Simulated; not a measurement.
# Ca, PBE: a self-consistent calculation at fixed positions

Program: an electronic-structure code (development build), plane waves with its own PAW datasets. The system is an isolated atom, molecule or cluster in a periodic box.

## Input

Lengths are in Å, energies in eV and positions fractional. Keys for the starting density, mixing and convergence are left out.

```yaml
crystal:
  lattice:
    - [7.430588, 0.0, 0.0]
    - [0.0, 9.623981, 0.0]
    - [0.0, 0.0, 6.030523]
  atoms:
    - { symbol: Ca, position: [0.359404, 0.398637, 0.551717] }
kpoints:
  mp_grid: { grid: [1, 1, 1], shift: [0.0, 0.0, 0.0] }
magnetization:
  spin_polarized: false
scf:
  occupations: { method: fermi_dirac }
  lower_state_search: "off"
hamiltonian:
  pseudopotentials: { kind: paw }
  xc: pbe
basis:
  ecutwfc: 420
```

## Result

- Free energy: -1815.6402 eV per cell, -1815.6402 eV per atom (its zero depends on the PAW datasets)
- Energy extrapolated to zero smearing: -1815.6399 eV per cell
- Valence electrons: 10
- k-points at the start of the run: 1
- Spin: not polarised

Electrons near each atom are the smooth valence density's integral over a sphere (radii in Å: Ca 1.40). The spheres may overlap, only waves up to 11 Å⁻¹ are summed, and the values aren't ionic charges.

| Atom | Electrons |
|---|---|
| Ca 1 | 8.17 |

Long-wave Fourier components of the smooth valence density, as its integral over the cell times exp(-iG·r), in electrons:

| h k l | d, Å | Re | Im |
|---|---|---|---|
| 0 1 0 | 9.624 | -7.32 | -5.42 |
| 1 0 0 | 7.431 | -5.42 | -6.60 |
| 0 0 1 | 6.030 | -7.42 | 2.50 |
| 1 1 0 | 5.881 | 0.40 | 7.96 |
| 1 -1 0 | 5.881 | 7.73 | 1.95 |
| 0 1 1 | 5.110 | 7.05 | 2.27 |
| 0 1 -1 | 5.110 | 4.23 | 6.07 |
| 0 2 0 | 4.812 | 2.17 | 7.10 |
| 1 0 1 | 4.683 | 6.04 | 3.77 |
| 1 0 -1 | 4.683 | 2.52 | 6.66 |
| 1 1 1 | 4.211 | -2.49 | -6.32 |
| 1 1 -1 | 4.211 | 1.84 | -6.54 |
| 1 -1 1 | 4.211 | -6.77 | 0.53 |
| 1 -1 -1 | 4.211 | -5.71 | -3.67 |

This state isn't known to be the ground state.
